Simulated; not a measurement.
# Eu2C2Ge6, a composed functional: a self-consistent calculation at fixed positions

Program: an electronic-structure code (development build), plane waves with its own PAW datasets. The cell is a known structure type with other elements put in, at an estimated volume. It was generated, and needn't be a real material.

## Input

Lengths are in Å, energies in eV and positions fractional. Keys for the starting density, mixing and convergence are left out.

```yaml
crystal:
  lattice:
    - [6.13194774, 0.0, 0.0]
    - [-3.06597387, 5.31042303, 0.0]
    - [0.0, -3.54027763, 6.60315735]
  atoms:
    - { symbol: Eu, position: [0.0, 0.0, 0.0] }
    - { symbol: Eu, position: [0.5, 0.0, 0.5] }
    - { symbol: C, position: [0.25, 0.5, 0.75] }
    - { symbol: C, position: [0.75, 0.5, 0.25] }
    - { symbol: Ge, position: [0.528, 0.5, 0.75] }
    - { symbol: Ge, position: [0.25, 0.778, 0.75] }
    - { symbol: Ge, position: [0.972, 0.222, 0.75] }
    - { symbol: Ge, position: [0.472, 0.5, 0.25] }
    - { symbol: Ge, position: [0.75, 0.222, 0.25] }
    - { symbol: Ge, position: [0.028, 0.778, 0.25] }
kpoints:
  mp_grid: { grid: [4, 4, 3], shift: [0.0, 0.5, 0.5] }
magnetization:
  spin_polarized: false
scf:
  occupations: { method: gaussian, width: 0.0975 }
  lower_state_search: standard
hamiltonian:
  pseudopotentials: { kind: paw }
  xc: { exchange: r2scan, correlation: pbe }
basis:
  ecutwfc: 500
```

## Result

- Free energy: -43849.8537 eV per cell, -4384.9854 eV per atom (its zero depends on the PAW datasets)
- Energy extrapolated to zero smearing: -43849.8371 eV per cell
- Valence electrons: 126
- k-points at the start of the run: 16
- Spin: not polarised

Electrons near each atom are the smooth valence density's integral over a sphere (radii in Å: Eu 1.40, C 1.06, Ge 1.40). The spheres may overlap, only waves up to 11 Å⁻¹ are summed, and the values aren't ionic charges.

| Atom | Electrons |
|---|---|
| Eu 1 | 14.90 |
| Eu 2 | 14.90 |
| C 3 | 4.57 |
| C 4 | 4.57 |
| Ge 5 | 13.47 |
| Ge 6 | 13.47 |
| Ge 7 | 13.47 |
| Ge 8 | 13.47 |
| Ge 9 | 13.47 |
| Ge 10 | 13.47 |

Long-wave Fourier components of the smooth valence density, as its integral over the cell times exp(-iG·r), in electrons:

| h k l | d, Å | Re | Im |
|---|---|---|---|
| 0 1 0 | 4.680 | 4.20 | 0.00 |
| 1 0 -1 | 4.680 | 4.20 | 0.00 |
| 1 -1 1 | 4.680 | 4.20 | 0.00 |
| 0 1 -2 | 3.622 | 41.7 | 0.00 |
| 1 0 1 | 3.622 | 41.7 | 0.00 |
| 1 -1 -1 | 3.622 | 41.7 | 0.00 |
| 0 0 2 | 3.302 | -45.5 | 0.00 |
| 1 1 -1 | 3.066 | -0.60 | 0.00 |
| 1 -2 1 | 3.066 | -0.60 | 0.00 |
| 2 -1 0 | 3.066 | -0.59 | 0.00 |
| 1 1 0 | 2.781 | 43.0 | 0.00 |
| 1 -2 0 | 2.781 | -43.0 | 0.00 |
| 1 1 -2 | 2.781 | -43.0 | 0.00 |
| 1 -2 2 | 2.781 | 43.0 | 0.00 |

This state isn't known to be the ground state.
